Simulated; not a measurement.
# Rh3In3Gd3, PBE: a self-consistent calculation at fixed positions

Program: an electronic-structure code (development build), plane waves with its own PAW datasets. The cell is strained, with displaced atoms. It was generated, and needn't be a real material.

## Input

Lengths are in Å, energies in eV and positions fractional. Keys for the starting density, mixing and convergence are left out.

```yaml
crystal:
  lattice:
    - [7.256997, -0.186986, 0.139187]
    - [-3.790433, 6.437344, -0.179046]
    - [0.073065, -0.066344, 3.907845]
  atoms:
    - { symbol: Rh, position: [0.326522, 0.676235, 0.015921] }
    - { symbol: Rh, position: [0.698287, 0.349165, 0.972182] }
    - { symbol: Rh, position: [0.001358, 0.003983, 0.523445] }
    - { symbol: In, position: [0.187433, 0.951576, 0.020995] }
    - { symbol: In, position: [0.770711, 0.743005, 0.03198] }
    - { symbol: In, position: [0.012589, 0.282022, 0.971702] }
    - { symbol: Gd, position: [0.595478, 0.998, 0.55105] }
    - { symbol: Gd, position: [0.394003, 0.418591, 0.503136] }
    - { symbol: Gd, position: [0.014906, 0.581786, 0.502492] }
kpoints:
  mp_grid: { grid: [3, 3, 5], shift: [0.5, 0.0, 0.5] }
magnetization:
  spin_polarized: true
scf:
  occupations: { method: fermi_dirac }
hamiltonian:
  pseudopotentials: { kind: paw }
  xc: pbe
basis:
  ecutwfc: 420
```

## Result

- Free energy: -64002.9274 eV per cell, -7111.4364 eV per atom (its zero depends on the PAW datasets)
- Energy extrapolated to zero smearing: -64002.8356 eV per cell
- Valence electrons: 144
- k-points at the start of the run: 23
- Spin: collinear
- Total spin moment of the cell: about 7.2 μB

Electrons near each atom are the smooth valence density's integral over a sphere (radii in Å: Rh 1.40, In 1.40, Gd 1.40). The spheres may overlap, only waves up to 11 Å⁻¹ are summed, and the values aren't ionic charges. The spin moments are the program's own, from other spheres that don't overlap.

| Atom | Electrons | Spin moment, μB |
|---|---|---|
| Rh 1 | 16.49 | -0.01 |
| Rh 2 | 16.39 | -0.01 |
| Rh 3 | 16.61 | 0.00 |
| In 4 | 11.88 | 0.00 |
| In 5 | 11.81 | 0.00 |
| In 6 | 11.88 | 0.00 |
| Gd 7 | 15.82 | 6.93 |
| Gd 8 | 15.80 | 6.95 |
| Gd 9 | 16.02 | -6.88 |

Long-wave Fourier components of the smooth valence density, as its integral over the cell times exp(-iG·r), in electrons:

| h k l | d, Å | Re | Im |
|---|---|---|---|
| 1 -1 0 | 6.431 | -3.45 | 3.21 |
| 0 1 0 | 6.335 | -4.04 | 4.71 |
| 1 0 0 | 6.158 | 10.8 | -1.58 |
| 0 0 1 | 3.904 | 2.73 | 5.90 |
| 1 -2 0 | 3.731 | 11.1 | 3.58 |
| 2 -1 0 | 3.623 | 15.4 | -12.7 |
| 1 1 0 | 3.571 | 15.5 | 5.93 |
| 1 -1 1 | 3.412 | -11.9 | -8.60 |
| 0 1 -1 | 3.373 | -15.0 | 0.74 |
| 1 0 1 | 3.320 | -5.95 | 1.99 |
| 0 1 1 | 3.276 | -2.53 | 6.68 |
| 1 0 -1 | 3.275 | 2.13 | 2.98 |
| 1 -1 -1 | 3.267 | -7.13 | -1.31 |
| 2 -2 0 | 3.216 | 17.7 | -4.48 |

This state isn't known to be the ground state.
